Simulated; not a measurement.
# LaCoO3, r2SCAN: a self-consistent calculation at fixed positions

Program: an electronic-structure code (development build), plane waves with its own PAW datasets. The cell is strained, with displaced atoms. It was generated, and needn't be a real material.

## Input

Lengths are in Å, energies in eV and positions fractional. Keys for the starting density, mixing and convergence are left out.

```yaml
crystal:
  lattice:
    - [3.591731, -0.009845, -0.007788]
    - [-0.009845, 3.803671, 0.011079]
    - [-0.007788, 0.011079, 3.805181]
  atoms:
    - { symbol: La, position: [0.003387, 0.978553, 0.990134] }
    - { symbol: Co, position: [0.497081, 0.487703, 0.503059] }
    - { symbol: O, position: [0.484915, 0.514593, 0.008238] }
    - { symbol: O, position: [0.995643, 0.497208, 0.506651] }
    - { symbol: O, position: [0.495945, 0.005104, 0.486632] }
kpoints:
  mp_grid: { grid: [5, 5, 5], shift: [0.0, 0.0, 0.0] }
magnetization:
  spin_polarized: true
scf:
  occupations: { method: fermi_dirac }
hamiltonian:
  pseudopotentials: { kind: paw }
  xc: r2scan
basis:
  ecutwfc: 500
```

## Result

- Free energy: -13106.4527 eV per cell, -2621.2905 eV per atom (its zero depends on the PAW datasets)
- Energy extrapolated to zero smearing: -13106.4192 eV per cell
- Valence electrons: 46
- k-points at the start of the run: 63
- Spin: collinear
- Total spin moment of the cell: about 0.9 μB

Electrons near each atom are the smooth valence density's integral over a sphere (radii in Å: La 1.40, Co 1.39, O 0.95). The spheres may overlap, only waves up to 11 Å⁻¹ are summed, and the values aren't ionic charges. The spin moments are the program's own, from other spheres that don't overlap.

| Atom | Electrons | Spin moment, μB |
|---|---|---|
| La 1 | 8.21 | 0.00 |
| Co 2 | 18.45 | 0.86 |
| O 3 | 5.79 | -0.04 |
| O 4 | 5.85 | 0.05 |
| O 5 | 5.79 | -0.04 |

Long-wave Fourier components of the smooth valence density, as the integral over the cell of the density times exp(-iG·r), in electrons:

| h k l | d, Å | Re | Im |
|---|---|---|---|
| 0 0 1 | 3.805 | -13.2 | 0.14 |
| 0 1 0 | 3.804 | -13.2 | -0.08 |
| 1 0 0 | 3.592 | -13.2 | -0.82 |
| 0 1 1 | 2.698 | 10.8 | 1.61 |
| 0 1 -1 | 2.682 | 10.7 | 2.29 |
| 1 -1 0 | 2.618 | 10.4 | -0.69 |
| 1 0 -1 | 2.617 | 10.6 | -0.96 |
| 1 0 1 | 2.606 | 10.5 | 0.44 |
| 1 1 0 | 2.604 | 10.4 | 1.31 |
| 1 -1 -1 | 2.164 | 1.71 | 0.91 |
| 1 1 1 | 2.150 | 1.76 | -0.36 |
| 1 -1 1 | 2.150 | 1.73 | 1.47 |
| 1 1 -1 | 2.148 | 1.80 | -0.91 |
| 0 0 2 | 1.903 | 18.7 | -0.28 |

This state isn't known to be the ground state.
